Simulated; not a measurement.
# LaS2Rb, PBE: a self-consistent calculation at fixed positions

Program: an electronic-structure code (development build), plane waves with its own PAW datasets. The cell is a known structure type with other elements put in, then strained and with its atoms displaced. It was generated, and needn't be a real material.

## Input

Lengths are in Å, energies in eV and positions fractional. Keys for the starting density, mixing and convergence are left out.

```yaml
crystal:
  lattice:
    - [2.179718, 3.813832, -0.017536]
    - [-2.128449, 3.784232, -0.072975]
    - [0.082294, -2.626365, 7.801868]
  atoms:
    - { symbol: La, position: [0.419929, 0.534038, 0.492577] }
    - { symbol: S, position: [0.226954, 0.247763, 0.681369] }
    - { symbol: S, position: [0.758864, 0.872851, 0.325666] }
    - { symbol: Rb, position: [0.039669, 5.3e-05, 0.00157] }
kpoints:
  mp_grid: { grid: [5, 5, 3], shift: [0.5, 0.5, 0.0] }
magnetization:
  spin_polarized: false
scf:
  occupations: { method: fermi_dirac }
  lower_state_search: "off"
hamiltonian:
  pseudopotentials: { kind: paw }
  xc: pbe
basis:
  ecutwfc: 420
```

## Result

- Free energy: -11328.5657 eV per cell, -2832.1414 eV per atom (its zero depends on the PAW datasets)
- Energy extrapolated to zero smearing: -11328.5657 eV per cell
- Valence electrons: 32
- k-points at the start of the run: 38
- Spin: not polarised

Electrons near each atom are the smooth valence density's integral over a sphere (radii in Å: La 1.40, S 1.32, Rb 1.40). The spheres may overlap, only waves up to 11 Å⁻¹ are summed, and the values aren't ionic charges.

| Atom | Electrons |
|---|---|
| La 1 | 8.29 |
| S 2 | 5.36 |
| S 3 | 5.45 |
| Rb 4 | 7.45 |

Long-wave Fourier components of the smooth valence density, as its integral over the cell times exp(-iG·r), in electrons:

| h k l | d, Å | Re | Im |
|---|---|---|---|
| 0 0 1 | 7.768 | -6.23 | -0.36 |
| 0 0 2 | 3.884 | 6.36 | 0.64 |
| 1 1 -1 | 3.763 | -0.47 | -2.52 |
| 1 0 0 | 3.727 | 1.10 | -3.91 |
| 0 1 0 | 3.658 | 2.60 | 0.09 |
| 1 1 0 | 3.586 | 4.07 | 2.32 |
| 0 1 -1 | 3.583 | 3.53 | 1.19 |
| 1 0 -1 | 3.575 | 3.02 | 0.68 |
| 1 1 -2 | 3.217 | 14.3 | -1.79 |
| 1 0 1 | 3.180 | 13.2 | 1.26 |
| 0 1 1 | 3.090 | 12.0 | -2.24 |
| 0 1 -2 | 2.959 | 2.76 | 0.42 |
| 1 0 -2 | 2.916 | 4.05 | -2.17 |
| 1 1 1 | 2.910 | 4.10 | -3.78 |

This state isn't known to be the ground state.
